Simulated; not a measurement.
# Co3B2Ce, a composed functional: a self-consistent calculation at fixed positions

Program: an electronic-structure code (development build), plane waves with its own PAW datasets. The cell is strained, with displaced atoms. It was generated, and needn't be a real material.

## Input

Lengths are in Å, energies in eV and positions fractional. Keys for the starting density, mixing and convergence are left out.

```yaml
crystal:
  lattice:
    - [4.87704123, -0.04015283, -0.02233937]
    - [-2.47329395, 4.28427147, 0.0410445]
    - [-0.0134098, 0.02070744, 3.03287835]
  atoms:
    - { symbol: Co, position: [0.5038961, 0.98706647, 0.50929484], spin: 3.0 }
    - { symbol: Co, position: [0.49120734, 0.49401208, 0.50302775], spin: 3.0 }
    - { symbol: Co, position: [0.00374593, 0.48947488, 0.50059288], spin: 3.0 }
    - { symbol: B, position: [0.31530028, 0.65429336, 0.99015937], spin: 0.0 }
    - { symbol: B, position: [0.66776388, 0.33052371, 0.01188241], spin: 0.0 }
    - { symbol: Ce, position: [0.01735294, 0.0070969, 0.00371086], spin: 1.0 }
kpoints:
  mp_grid: { grid: [3, 3, 4], shift: [0, 0, 0] }
magnetization:
  spin_polarized: true
scf:
  occupations: { method: fermi_dirac }
hamiltonian:
  pseudopotentials: { kind: paw }
  xc:
    exchange: pbe
    correlation: pbe
    exx: { coeff: 0.139, omega: 0.327 }
basis:
  ecutwfc: 420
```

## Result

The hybrid ran on the mesh above. Its free energy and density were then corrected to a 4×4×6 mesh, by adding the change that a PBE run showed between the two meshes.

- Free energy: -22265.8550 eV per cell, -3710.9758 eV per atom (its zero depends on the PAW datasets)
- Valence electrons: 69
- k-points at the start of the run: 19
- Spin: collinear, with every site's spin moment under 0.01 μB

Electrons near each atom are the smooth valence density's integral over a sphere (radii in Å: Co 1.39, B 1.15, Ce 1.40). The spheres may overlap, only waves up to 11 Å⁻¹ are summed, and the values aren't ionic charges.

| Atom | Electrons |
|---|---|
| Co 1 | 17.58 |
| Co 2 | 17.59 |
| Co 3 | 17.74 |
| B 4 | 3.20 |
| B 5 | 3.07 |
| Ce 6 | 9.52 |

Long-wave Fourier components of the smooth valence density, as its integral over the cell times exp(-iG·r), in electrons:

| h k l | d, Å | Re | Im |
|---|---|---|---|
| 0 1 0 | 4.263 | -9.48 | -0.76 |
| 1 -1 0 | 4.263 | -9.35 | 2.63 |
| 1 0 0 | 4.204 | -9.17 | -1.68 |
| 0 0 1 | 3.033 | -30.7 | 0.91 |
| 1 -1 -1 | 2.488 | 13.4 | -2.06 |
| 0 1 1 | 2.487 | 13.2 | 0.41 |
| 1 -2 0 | 2.473 | -6.48 | 0.46 |
| 1 0 -1 | 2.460 | 13.1 | 1.14 |
| 1 0 1 | 2.458 | 13.4 | -0.65 |
| 0 1 -1 | 2.455 | 13.3 | -0.25 |
| 1 -1 1 | 2.454 | 12.8 | -3.12 |
| 1 1 0 | 2.438 | -6.68 | -0.32 |
| 2 -1 0 | 2.438 | -6.65 | -1.36 |
| 0 2 0 | 2.132 | 31.2 | 3.49 |

This state isn't known to be the ground state. An open f shell has many self-consistent states, and a run often ends in a higher one.
